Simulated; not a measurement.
# PrSi2Au2, r2SCAN: a self-consistent calculation at fixed positions

Program: an electronic-structure code (development build), plane waves with its own PAW datasets. The cell matches entry 1510459 of the Crystallography Open Database, at 0.999 times its volume per atom.

## Input

Lengths are in Å, energies in eV and positions fractional. Keys for the starting density, mixing and convergence are left out.

```yaml
crystal:
  lattice:
    - [0.0, 4.301978, 0.0]
    - [4.301978, 0.0, 0.0]
    - [2.150989, 2.150989, -5.09379]
  atoms:
    - { symbol: Pr, position: [0.0, 0.0, 0.0] }
    - { symbol: Si, position: [0.39, 0.39, 0.22] }
    - { symbol: Si, position: [0.61, 0.61, 0.78] }
    - { symbol: Au, position: [0.75, 0.25, 0.5] }
    - { symbol: Au, position: [0.25, 0.75, 0.5] }
kpoints:
  mp_grid: { grid: [5, 5, 4], shift: [0.0, 0.0, 0.0] }
magnetization:
  spin_polarized: false
scf:
  occupations: { method: fermi_dirac }
  lower_state_search: standard
hamiltonian:
  pseudopotentials: { kind: paw }
  xc: r2scan
basis:
  ecutwfc: 500
```

## Result

- Free energy: -34555.7414 eV per cell, -6911.1483 eV per atom (its zero depends on the PAW datasets)
- Energy extrapolated to zero smearing: -34555.5814 eV per cell
- Valence electrons: 59
- k-points at the start of the run: 33
- Spin: not polarised

Electrons near each atom are the smooth valence density's integral over a sphere (radii in Å: Pr 1.40, Si 1.40, Au 1.40). The spheres may overlap, only waves up to 11 Å⁻¹ are summed, and the values aren't ionic charges.

| Atom | Electrons |
|---|---|
| Pr 1 | 10.37 |
| Si 2 | 3.62 |
| Si 3 | 3.62 |
| Au 4 | 18.05 |
| Au 5 | 18.05 |

Long-wave Fourier components of the smooth valence density, as its integral over the cell times exp(-iG·r), in electrons:

| h k l | d, Å | Re | Im |
|---|---|---|---|
| 0 0 1 | 5.094 | -21.4 | 0.00 |
| 0 1 0 | 3.963 | 4.68 | 0.00 |
| 0 1 1 | 3.963 | 4.68 | 0.00 |
| 1 0 0 | 3.963 | 4.68 | 0.00 |
| 1 0 1 | 3.963 | 4.68 | 0.00 |
| 1 1 1 | 3.042 | -15.9 | 0.00 |
| 1 -1 0 | 3.042 | -15.9 | 0.00 |
| 0 1 2 | 2.666 | 5.20 | 0.00 |
| 0 1 -1 | 2.666 | 5.20 | 0.00 |
| 1 0 2 | 2.666 | 5.20 | 0.00 |
| 1 0 -1 | 2.666 | 5.20 | 0.00 |
| 1 1 0 | 2.612 | 25.1 | 0.00 |
| 1 1 2 | 2.612 | 25.1 | 0.00 |
| 1 -1 1 | 2.612 | 25.1 | 0.00 |

This state isn't known to be the ground state.
